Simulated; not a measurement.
# CaAuBi, PBE: a self-consistent calculation at fixed positions

Program: an electronic-structure code (development build), plane waves with its own PAW datasets. The cell matches entry 1510599 of the Crystallography Open Database, at 0.999 times its volume per atom.

## Input

Lengths are in Å, energies in eV and positions fractional. Keys for the starting density, mixing and convergence are left out.

```yaml
crystal:
  lattice:
    - [0.0, 3.424169, 3.424169]
    - [3.424169, 0.0, 3.424169]
    - [3.424169, 3.424169, 0.0]
  atoms:
    - { symbol: Ca, position: [0.0, 0.0, 0.0] }
    - { symbol: Au, position: [0.25, 0.25, 0.25] }
    - { symbol: Bi, position: [0.5, 0.5, 0.5] }
kpoints:
  mp_grid: { grid: [5, 5, 5], shift: [0.0, 0.0, 0.0] }
magnetization:
  spin_polarized: false
scf:
  occupations: { method: gaussian, width: 0.018 }
  lower_state_search: "off"
hamiltonian:
  pseudopotentials: { kind: paw }
  xc: pbe
basis:
  ecutwfc: 420
```

## Result

- Free energy: -27364.8574 eV per cell, -9121.6191 eV per atom (its zero depends on the PAW datasets)
- Energy extrapolated to zero smearing: -27364.8571 eV per cell
- Valence electrons: 44
- k-points at the start of the run: 10
- Spin: not polarised

Electrons near each atom are the smooth valence density's integral over a sphere (radii in Å: Ca 1.40, Au 1.40, Bi 1.40). The spheres may overlap, only waves up to 11 Å⁻¹ are summed, and the values aren't ionic charges.

| Atom | Electrons |
|---|---|
| Ca 1 | 8.50 |
| Au 2 | 17.92 |
| Bi 3 | 12.91 |

Long-wave Fourier components of the smooth valence density, as the integral over the cell of the density times exp(-iG·r), in electrons:

| h k l | d, Å | Re | Im |
|---|---|---|---|
| 0 0 1 | 3.954 | -3.30 | -14.3 |
| 0 1 0 | 3.954 | -3.30 | -14.3 |
| 1 0 0 | 3.954 | -3.30 | -14.3 |
| 1 1 1 | 3.954 | -3.30 | 14.3 |
| 0 1 1 | 3.424 | 2.19 | 0.00 |
| 1 0 1 | 3.424 | 2.19 | 0.00 |
| 1 1 0 | 3.424 | 2.19 | 0.00 |
| 0 1 -1 | 2.421 | 19.8 | 0.00 |
| 1 0 -1 | 2.421 | 19.8 | 0.00 |
| 1 1 2 | 2.421 | 19.8 | 0.00 |
| 1 -1 0 | 2.421 | 19.8 | 0.00 |
| 1 2 1 | 2.421 | 19.8 | 0.00 |
| 2 1 1 | 2.421 | 19.8 | 0.00 |
| 0 1 2 | 2.065 | -0.84 | 7.33 |

This state isn't known to be the ground state.
